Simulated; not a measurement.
# Hg3Ge2S8K2, PBE: a self-consistent calculation at fixed positions

Program: an electronic-structure code (development build), plane waves with its own PAW datasets. The cell is strained, with displaced atoms. It was generated, and needn't be a real material.

## Input

Lengths are in Å, energies in eV and positions fractional. Keys for the starting density, mixing and convergence are left out.

```yaml
crystal:
  lattice:
    - [4.790184, 4.028875, 0.104448]
    - [4.756611, -3.990347, -0.12583]
    - [0.798806, -0.262157, -9.492353]
  atoms:
    - { symbol: Hg, position: [0.636886, 0.350107, 0.50686] }
    - { symbol: Hg, position: [0.162651, 0.859166, 0.510553] }
    - { symbol: Hg, position: [0.488164, 0.534338, 0.986177] }
    - { symbol: Ge, position: [0.103206, 0.415229, 0.267977] }
    - { symbol: Ge, position: [0.573776, 0.890801, 0.730422] }
    - { symbol: S, position: [0.234019, 0.264559, 0.453263] }
    - { symbol: S, position: [0.730977, 0.75615, 0.532599] }
    - { symbol: S, position: [0.261166, 0.283102, 0.070648] }
    - { symbol: S, position: [0.73666, 0.750657, 0.918884] }
    - { symbol: S, position: [0.758963, 0.398567, 0.265162] }
    - { symbol: S, position: [0.585679, 0.267146, 0.74584] }
    - { symbol: S, position: [0.176269, 0.749834, 0.255104] }
    - { symbol: S, position: [0.239015, 0.842934, 0.73925] }
    - { symbol: K, position: [0.622613, 0.956484, 0.244571] }
    - { symbol: K, position: [0.077246, 0.356483, 0.773245] }
kpoints:
  mp_grid: { grid: [3, 3, 2], shift: [0.5, 0.0, 0.5] }
magnetization:
  spin_polarized: false
scf:
  occupations: { method: fermi_dirac }
  lower_state_search: "off"
hamiltonian:
  pseudopotentials: { kind: paw }
  xc: pbe
basis:
  ecutwfc: 420
```

## Result

- Free energy: -60328.6368 eV per cell, -4021.9091 eV per atom (its zero depends on the PAW datasets)
- Energy extrapolated to zero smearing: -60328.6368 eV per cell
- Valence electrons: 154
- k-points at the start of the run: 9
- Spin: not polarised

Electrons near each atom are the smooth valence density's integral over a sphere (radii in Å: Hg 1.40, Ge 1.40, S 1.32, K 1.40). The spheres may overlap, only waves up to 11 Å⁻¹ are summed, and the values aren't ionic charges.

| Atom | Electrons |
|---|---|
| Hg 1 | 18.71 |
| Hg 2 | 18.69 |
| Hg 3 | 18.74 |
| Ge 4 | 13.66 |
| Ge 5 | 13.42 |
| S 6 | 5.56 |
| S 7 | 5.32 |
| S 8 | 5.41 |
| S 9 | 5.55 |
| S 10 | 5.44 |
| S 11 | 5.41 |
| S 12 | 5.35 |
| S 13 | 5.58 |
| K 14 | 7.86 |
| K 15 | 7.86 |

Long-wave Fourier components of the smooth valence density, as its integral over the cell times exp(-iG·r), in electrons:

| h k l | d, Å | Re | Im |
|---|---|---|---|
| 0 0 1 | 9.479 | -22.7 | 3.41 |
| 1 0 0 | 6.166 | -22.0 | -5.15 |
| 0 1 0 | 6.088 | -17.9 | 2.22 |
| 0 1 1 | 5.368 | -28.6 | 16.4 |
| 1 0 1 | 5.199 | -21.5 | -16.5 |
| 1 0 -1 | 5.139 | -6.40 | 16.1 |
| 0 1 -1 | 4.907 | -7.17 | -10.2 |
| 1 1 0 | 4.755 | 8.64 | -3.78 |
| 0 0 2 | 4.739 | 7.64 | 1.83 |
| 1 1 1 | 4.406 | -6.19 | 3.18 |
| 1 1 -1 | 4.110 | -21.0 | -3.21 |
| 1 -1 0 | 4.005 | -2.35 | -1.00 |
| 0 1 2 | 3.932 | -11.9 | -5.85 |
| 1 0 2 | 3.781 | -15.5 | 3.03 |

This state isn't known to be the ground state.
